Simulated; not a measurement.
# Dy2Re2O8, PBE: a self-consistent calculation at fixed positions

Program: an electronic-structure code (development build), plane waves with its own PAW datasets. The cell is a known structure type with other elements put in, at an estimated volume. It was generated, and needn't be a real material.

## Input

Lengths are in Å, energies in eV and positions fractional. Keys for the starting density, mixing and convergence are left out.

```yaml
crystal:
  lattice:
    - [-3.664665, 3.664665, 3.218831]
    - [3.664665, -3.664665, 3.218831]
    - [3.664665, 3.664665, -3.218831]
  atoms:
    - { symbol: Dy, position: [0.0, 0.0, 0.0] }
    - { symbol: Dy, position: [0.75, 0.25, 0.5] }
    - { symbol: Re, position: [0.5, 0.5, 0.0] }
    - { symbol: Re, position: [0.25, 0.75, 0.5] }
    - { symbol: O, position: [0.514, 0.332, 0.182] }
    - { symbol: O, position: [0.082, 0.4, 0.318] }
    - { symbol: O, position: [0.15, 0.332, 0.818] }
    - { symbol: O, position: [0.082, 0.764, 0.682] }
    - { symbol: O, position: [0.236, 0.918, 0.318] }
    - { symbol: O, position: [0.668, 0.486, 0.818] }
    - { symbol: O, position: [0.6, 0.918, 0.682] }
    - { symbol: O, position: [0.668, 0.85, 0.182] }
kpoints:
  mp_grid: { grid: [4, 4, 4], shift: [0.0, 0.0, 0.0] }
magnetization:
  spin_polarized: false
scf:
  occupations: { method: gaussian, width: 0.2856 }
  lower_state_search: "off"
hamiltonian:
  pseudopotentials: { kind: paw }
  xc: pbe
basis:
  ecutwfc: 420
```

## Result

- Free energy: -47484.0244 eV per cell, -3957.0020 eV per atom (its zero depends on the PAW datasets)
- Energy extrapolated to zero smearing: -47483.1205 eV per cell
- Valence electrons: 118
- k-points at the start of the run: 13
- Spin: not polarised

Electrons near each atom are the smooth valence density's integral over a sphere (radii in Å: Dy 1.40, Re 1.40, O 0.95). The spheres may overlap, only waves up to 11 Å⁻¹ are summed, and the values aren't ionic charges.

| Atom | Electrons |
|---|---|
| Dy 1 | 17.97 |
| Dy 2 | 17.97 |
| Re 3 | 16.07 |
| Re 4 | 16.07 |
| O 5 | 5.85 |
| O 6 | 5.85 |
| O 7 | 5.85 |
| O 8 | 5.85 |
| O 9 | 5.85 |
| O 10 | 5.85 |
| O 11 | 5.85 |
| O 12 | 5.85 |

Long-wave Fourier components of the smooth valence density, as its integral over the cell times exp(-iG·r), in electrons:

| h k l | d, Å | Re | Im |
|---|---|---|---|
| 0 1 0 | 4.837 | 2.90 | -2.90 |
| 0 1 -1 | 4.837 | 2.90 | 2.90 |
| 1 0 0 | 4.837 | 2.90 | 2.90 |
| 1 0 -1 | 4.837 | 2.90 | -2.90 |
| 1 -1 1 | 3.665 | 54.7 | 0.00 |
| 1 -1 -1 | 3.665 | 54.7 | 0.00 |
| 0 1 1 | 2.921 | -2.52 | -2.52 |
| 0 1 -2 | 2.921 | -2.52 | 2.52 |
| 1 0 1 | 2.921 | -2.52 | 2.52 |
| 1 0 -2 | 2.921 | -2.52 | -2.52 |
| 1 -2 0 | 2.921 | -2.52 | 2.52 |
| 1 -2 1 | 2.921 | -2.52 | -2.52 |
| 2 -1 0 | 2.921 | -2.52 | 2.52 |
| 2 -1 -1 | 2.921 | -2.52 | -2.52 |

This state isn't known to be the ground state.
